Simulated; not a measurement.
# Rh2Te4, PBE: a self-consistent calculation at fixed positions

Program: an electronic-structure code (development build), plane waves with its own PAW datasets. The cell is strained, with displaced atoms. It was generated, and needn't be a real material.

## Input

Lengths are in Å, energies in eV and positions fractional. Keys for the starting density, mixing and convergence are left out.

```yaml
crystal:
  lattice:
    - [5.616852, 3.12721, 0.121288]
    - [-2.020988, 3.384772, -0.055277]
    - [0.121839, -0.017746, 5.168467]
  atoms:
    - { symbol: Rh, position: [0.025513, 0.959501, 0.97473] }
    - { symbol: Rh, position: [0.498078, 0.522343, 0.015796] }
    - { symbol: Te, position: [0.165689, 0.457332, 0.277658] }
    - { symbol: Te, position: [0.647904, 0.985035, 0.283794] }
    - { symbol: Te, position: [0.338416, 0.054272, 0.764169] }
    - { symbol: Te, position: [0.812177, 0.425383, 0.733216] }
kpoints:
  mp_grid: { grid: [3, 5, 4], shift: [0.5, 0.0, 0.5] }
magnetization:
  spin_polarized: false
scf:
  occupations: { method: fermi_dirac }
  lower_state_search: "off"
hamiltonian:
  pseudopotentials: { kind: paw }
  xc: pbe
basis:
  ecutwfc: 420
```

## Result

- Free energy: -40725.7069 eV per cell, -6787.6178 eV per atom (its zero depends on the PAW datasets)
- Energy extrapolated to zero smearing: -40725.6498 eV per cell
- Valence electrons: 98
- k-points at the start of the run: 30
- Spin: not polarised

Electrons near each atom are the smooth valence density's integral over a sphere (radii in Å: Rh 1.40, Te 1.40). The spheres may overlap, only waves up to 11 Å⁻¹ are summed, and the values aren't ionic charges.

| Atom | Electrons |
|---|---|
| Rh 1 | 16.59 |
| Rh 2 | 16.80 |
| Te 3 | 14.20 |
| Te 4 | 14.19 |
| Te 5 | 14.44 |
| Te 6 | 14.20 |

Long-wave Fourier components of the smooth valence density, as its integral over the cell times exp(-iG·r), in electrons:

| h k l | d, Å | Re | Im |
|---|---|---|---|
| 1 0 0 | 6.423 | -3.51 | -2.43 |
| 0 0 1 | 5.164 | 23.3 | 1.21 |
| 1 0 1 | 4.099 | -2.16 | -1.81 |
| 1 0 -1 | 3.954 | 0.46 | -7.04 |
| 0 1 0 | 3.939 | 0.61 | -5.85 |
| 1 -1 0 | 3.403 | 4.39 | -1.00 |
| 1 1 0 | 3.315 | 1.88 | -2.27 |
| 2 0 0 | 3.211 | 3.04 | -5.61 |
| 0 1 -1 | 3.175 | -4.72 | 1.65 |
| 0 1 1 | 3.091 | 6.53 | 7.70 |
| 1 -1 1 | 2.900 | 53.4 | -7.21 |
| 1 1 -1 | 2.795 | -4.76 | -8.79 |
| 1 -1 -1 | 2.786 | -9.76 | -4.39 |
| 1 1 1 | 2.784 | 47.6 | 3.97 |

This state isn't known to be the ground state.
